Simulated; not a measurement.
# Ti2O2CaP2, r2SCAN: a self-consistent calculation at fixed positions

Program: an electronic-structure code (development build), plane waves with its own PAW datasets. The cell is a known structure type with other elements put in, at an estimated volume. It was generated, and needn't be a real material.

## Input

Lengths are in Å, energies in eV and positions fractional. Keys for the starting density, mixing and convergence are left out.

```yaml
crystal:
  lattice:
    - [2.58094513, 4.47032645, 0.0]
    - [-2.58094513, 4.47032645, 0.0]
    - [0.0, 0.0, 7.64318472]
  atoms:
    - { symbol: Ti, position: [0.6667, 0.6666, 0.7] }
    - { symbol: Ti, position: [0.3333, 0.3334, 0.3] }
    - { symbol: O, position: [0.6667, 0.6666, 0.45] }
    - { symbol: O, position: [0.3333, 0.3334, 0.55] }
    - { symbol: Ca, position: [0.0, 0.0, 0.0] }
    - { symbol: P, position: [0.6667, 0.6666, 0.25] }
    - { symbol: P, position: [0.3333, 0.3334, 0.75] }
kpoints:
  mp_grid: { grid: [4, 4, 3], shift: [0.0, 0.0, 0.0] }
magnetization:
  spin_polarized: true
scf:
  occupations: { method: fermi_dirac }
hamiltonian:
  pseudopotentials: { kind: paw }
  xc: r2scan
basis:
  ecutwfc: 500
```

## Result

- Free energy: -9485.5377 eV per cell, -1355.0768 eV per atom (its zero depends on the PAW datasets)
- Energy extrapolated to zero smearing: -9485.4860 eV per cell
- Valence electrons: 56
- k-points at the start of the run: 17
- Spin: collinear
- Total spin moment of the cell: about 4.0 μB

Electrons near each atom are the smooth valence density's integral over a sphere (radii in Å: Ti 1.40, O 0.95, Ca 1.40, P 1.39). The spheres may overlap, only waves up to 11 Å⁻¹ are summed, and the values aren't ionic charges. The spin moments are the program's own, from other spheres that don't overlap.

| Atom | Electrons | Spin moment, μB |
|---|---|---|
| Ti 1 | 10.73 | 1.07 |
| Ti 2 | 10.73 | 1.07 |
| O 3 | 5.95 | -0.03 |
| O 4 | 5.95 | -0.03 |
| Ca 5 | 8.25 | 0.13 |
| P 6 | 5.60 | -0.02 |
| P 7 | 5.60 | -0.02 |

Long-wave Fourier components of the smooth valence density, as its integral over the cell times exp(-iG·r), in electrons:

| h k l | d, Å | Re | Im |
|---|---|---|---|
| 0 0 1 | 7.643 | -8.82 | 0.00 |
| 0 1 0 | 4.470 | -10.5 | 0.00 |
| 1 0 0 | 4.470 | -10.4 | 0.00 |
| 1 1 0 | 4.470 | -10.4 | 0.00 |
| 0 1 1 | 3.859 | 7.32 | 0.00 |
| 0 1 -1 | 3.859 | 20.8 | 0.00 |
| 1 0 1 | 3.859 | 7.31 | 0.00 |
| 1 0 -1 | 3.859 | 20.8 | 0.00 |
| 1 1 1 | 3.859 | 20.8 | 0.00 |
| 1 1 -1 | 3.859 | 7.31 | 0.00 |
| 0 0 2 | 3.822 | -4.62 | 0.00 |
| 0 1 2 | 2.905 | 12.2 | 0.00 |
| 0 1 -2 | 2.905 | 6.20 | 0.00 |
| 1 0 2 | 2.905 | 12.2 | 0.00 |

This state isn't known to be the ground state.
